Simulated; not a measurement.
# Sn2Lu2Ag2, PBE: a self-consistent calculation at fixed positions

Program: an electronic-structure code (development build), plane waves with its own PAW datasets. The cell is strained, with displaced atoms. It was generated, and needn't be a real material.

## Input

Lengths are in Å, energies in eV and positions fractional. Keys for the starting density, mixing and convergence are left out.

```yaml
crystal:
  lattice:
    - [4.514374, -0.001045, -0.002865]
    - [-2.258092, 3.912043, -0.000212]
    - [-0.00447, -0.002963, 7.050746]
  atoms:
    - { symbol: Sn, position: [0.336778, 0.649738, 0.296467] }
    - { symbol: Sn, position: [0.657622, 0.330642, 0.769839] }
    - { symbol: Lu, position: [0.981219, 0.991846, 0.996145] }
    - { symbol: Lu, position: [0.971999, 0.992775, 0.48731] }
    - { symbol: Ag, position: [0.347333, 0.689966, 0.690799] }
    - { symbol: Ag, position: [0.684744, 0.359912, 0.185767] }
kpoints:
  mp_grid: { grid: [5, 5, 3], shift: [0.0, 0.0, 0.0] }
magnetization:
  spin_polarized: false
scf:
  occupations: { method: fermi_dirac }
  lower_state_search: "off"
hamiltonian:
  pseudopotentials: { kind: paw }
  xc: pbe
basis:
  ecutwfc: 420
```

## Result

- Free energy: -56696.5356 eV per cell, -9449.4226 eV per atom (its zero depends on the PAW datasets)
- Energy extrapolated to zero smearing: -56696.5208 eV per cell
- Valence electrons: 116
- k-points at the start of the run: 38
- Spin: not polarised

Electrons near each atom are the smooth valence density's integral over a sphere (radii in Å: Sn 1.40, Lu 1.40, Ag 1.40). The spheres may overlap, only waves up to 11 Å⁻¹ are summed, and the values aren't ionic charges.

| Atom | Electrons |
|---|---|
| Sn 1 | 12.58 |
| Sn 2 | 12.56 |
| Lu 3 | 22.89 |
| Lu 4 | 22.97 |
| Ag 5 | 18.39 |
| Ag 6 | 18.34 |

Long-wave Fourier components of the smooth valence density, as the integral over the cell of the density times exp(-iG·r), in electrons:

| h k l | d, Å | Re | Im |
|---|---|---|---|
| 0 0 1 | 7.051 | -1.47 | -0.64 |
| 0 1 0 | 3.912 | 13.6 | 3.59 |
| 1 -1 0 | 3.911 | 15.7 | 3.41 |
| 1 0 0 | 3.909 | 13.7 | 7.03 |
| 0 0 2 | 3.525 | 0.34 | -8.29 |
| 0 1 -1 | 3.422 | 6.10 | -14.9 |
| 1 0 -1 | 3.421 | -5.64 | 15.0 |
| 1 -1 -1 | 3.421 | 6.71 | -10.4 |
| 0 1 1 | 3.419 | -7.29 | -8.76 |
| 1 -1 1 | 3.419 | -4.87 | -16.8 |
| 1 0 1 | 3.417 | 8.97 | 7.45 |
| 1 0 -2 | 2.620 | 43.0 | -4.28 |
| 0 1 -2 | 2.620 | 47.0 | -6.99 |
| 1 -1 -2 | 2.619 | 48.0 | -5.03 |

This state isn't known to be the ground state.
